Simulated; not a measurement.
# Ru2As4, a composed functional: a self-consistent calculation at fixed positions

Program: an electronic-structure code (development build), plane waves with its own PAW datasets. The cell is strained, with displaced atoms. It was generated, and needn't be a real material.

## Input

Lengths are in Å, energies in eV and positions fractional. Keys for the starting density, mixing and convergence are left out.

```yaml
crystal:
  lattice:
    - [5.538045, 0.090433, -0.008606]
    - [0.103021, 6.201071, 0.104372]
    - [-0.004706, 0.050107, 2.866652]
  atoms:
    - { symbol: Ru, position: [0.993504, 0.003673, 0.002987] }
    - { symbol: Ru, position: [0.48564, 0.497014, 0.496359] }
    - { symbol: As, position: [0.18001, 0.356207, 0.958688] }
    - { symbol: As, position: [0.836876, 0.624812, 0.025312] }
    - { symbol: As, position: [0.686692, 0.124729, 0.475957] }
    - { symbol: As, position: [0.338114, 0.867776, 0.512213] }
kpoints:
  mp_grid: { grid: [2, 2, 5], shift: [0, 0, 0] }
magnetization:
  spin_polarized: false
scf:
  occupations: { method: fermi_dirac }
hamiltonian:
  pseudopotentials: { kind: paw }
  xc:
    exchange: pbe
    correlation: pbe
    exx: [{ coeff: 0.29, omega: 0.922 }, { coeff: 0.108 }]
basis:
  ecutwfc: 420
```

## Result

The hybrid ran on the mesh above. Its free energy and density were then corrected to a 3×3×6 mesh, by adding the change that a PBE run showed between the two meshes.

- Free energy: -31192.8509 eV per cell, -5198.8085 eV per atom (its zero depends on the PAW datasets)
- Valence electrons: 92
- k-points at the start of the run: 12
- Spin: not polarised

Electrons near each atom are the smooth valence density's integral over a sphere (radii in Å: Ru 1.40, As 1.40). The spheres may overlap, only waves up to 11 Å⁻¹ are summed, and the values aren't ionic charges.

| Atom | Electrons |
|---|---|
| Ru 1 | 15.64 |
| Ru 2 | 15.53 |
| As 3 | 14.38 |
| As 4 | 14.16 |
| As 5 | 14.45 |
| As 6 | 14.26 |

Long-wave Fourier components of the smooth valence density, as its integral over the cell times exp(-iG·r), in electrons:

| h k l | d, Å | Re | Im |
|---|---|---|---|
| 0 1 0 | 6.196 | 0.74 | -1.22 |
| 1 0 0 | 5.536 | 0.45 | -0.40 |
| 1 1 0 | 4.197 | 8.98 | 1.01 |
| 1 -1 0 | 4.062 | 9.57 | 3.04 |
| 0 2 0 | 3.098 | 16.5 | -0.44 |
| 0 0 1 | 2.865 | -0.31 | -0.15 |
| 2 0 0 | 2.768 | -3.62 | 5.18 |
| 1 2 0 | 2.742 | 32.4 | -0.71 |
| 1 -2 0 | 2.666 | -32.6 | 5.24 |
| 0 1 1 | 2.635 | -6.09 | -1.87 |
| 0 1 -1 | 2.567 | -8.84 | -0.06 |
| 2 1 0 | 2.559 | -21.9 | 1.40 |
| 1 0 -1 | 2.549 | 27.7 | -0.16 |
| 1 0 1 | 2.541 | 37.8 | 0.70 |

This state isn't known to be the ground state.
